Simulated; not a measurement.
# Pt3S4Cs2, PBE: a self-consistent calculation at fixed positions

Program: an electronic-structure code (development build), plane waves with its own PAW datasets. The cell matches entry 1537353 of the Crystallography Open Database, at 1.006 times its volume per atom.

## Input

Lengths are in Å, energies in eV and positions fractional. Keys for the starting density, mixing and convergence are left out.

```yaml
crystal:
  lattice:
    - [-5.440023, 0.0, 3.200897]
    - [5.440023, 0.0, 3.200897]
    - [0.0, 6.812552, 3.200897]
  atoms:
    - { symbol: Pt, position: [0.0, 0.0, 0.0] }
    - { symbol: S, position: [0.719, 0.049, 0.232] }
    - { symbol: S, position: [0.281, 0.951, 0.768] }
    - { symbol: S, position: [0.951, 0.281, 0.768] }
    - { symbol: S, position: [0.049, 0.719, 0.232] }
    - { symbol: Pt, position: [0.0, 0.5, 0.0] }
    - { symbol: Pt, position: [0.5, 0.0, 0.0] }
    - { symbol: Cs, position: [0.658, 0.658, 0.684] }
    - { symbol: Cs, position: [0.342, 0.342, 0.316] }
kpoints:
  mp_grid: { grid: [4, 4, 3], shift: [0.0, 0.0, 0.5] }
magnetization:
  spin_polarized: false
scf:
  occupations: { method: fermi_dirac }
  lower_state_search: "off"
hamiltonian:
  pseudopotentials: { kind: paw }
  xc: pbe
basis:
  ecutwfc: 420
```

## Result

- Free energy: -52525.3071 eV per cell, -5836.1452 eV per atom (its zero depends on the PAW datasets)
- Energy extrapolated to zero smearing: -52525.3058 eV per cell
- Valence electrons: 96
- k-points at the start of the run: 17
- Spin: not polarised

Electrons near each atom are the smooth valence density's integral over a sphere (radii in Å: Pt 1.40, S 1.32, Cs 1.40). The spheres may overlap, only waves up to 11 Å⁻¹ are summed, and the values aren't ionic charges.

| Atom | Electrons |
|---|---|
| Pt 1 | 17.10 |
| S 2 | 5.41 |
| S 3 | 5.41 |
| S 4 | 5.41 |
| S 5 | 5.41 |
| Pt 6 | 17.01 |
| Pt 7 | 17.01 |
| Cs 8 | 6.69 |
| Cs 9 | 6.69 |

Long-wave Fourier components of the smooth valence density, as its integral over the cell times exp(-iG·r), in electrons:

| h k l | d, Å | Re | Im |
|---|---|---|---|
| 0 0 1 | 6.813 | 45.3 | 0.00 |
| 1 -1 0 | 5.440 | -12.0 | 0.00 |
| 0 1 0 | 5.114 | 15.3 | 0.00 |
| 0 1 1 | 5.114 | 15.3 | 0.00 |
| 1 0 0 | 5.114 | 15.3 | 0.00 |
| 1 0 1 | 5.114 | 15.3 | 0.00 |
| 1 -1 1 | 4.251 | -18.5 | 0.00 |
| 1 -1 -1 | 4.251 | -18.5 | 0.00 |
| 0 1 2 | 3.506 | 16.1 | 0.00 |
| 0 1 -1 | 3.506 | 16.1 | 0.00 |
| 1 0 2 | 3.506 | 16.1 | 0.00 |
| 1 0 -1 | 3.506 | 16.1 | 0.00 |
| 0 0 2 | 3.406 | 18.9 | 0.00 |
| 1 1 1 | 3.201 | 6.64 | 0.00 |

This state isn't known to be the ground state.
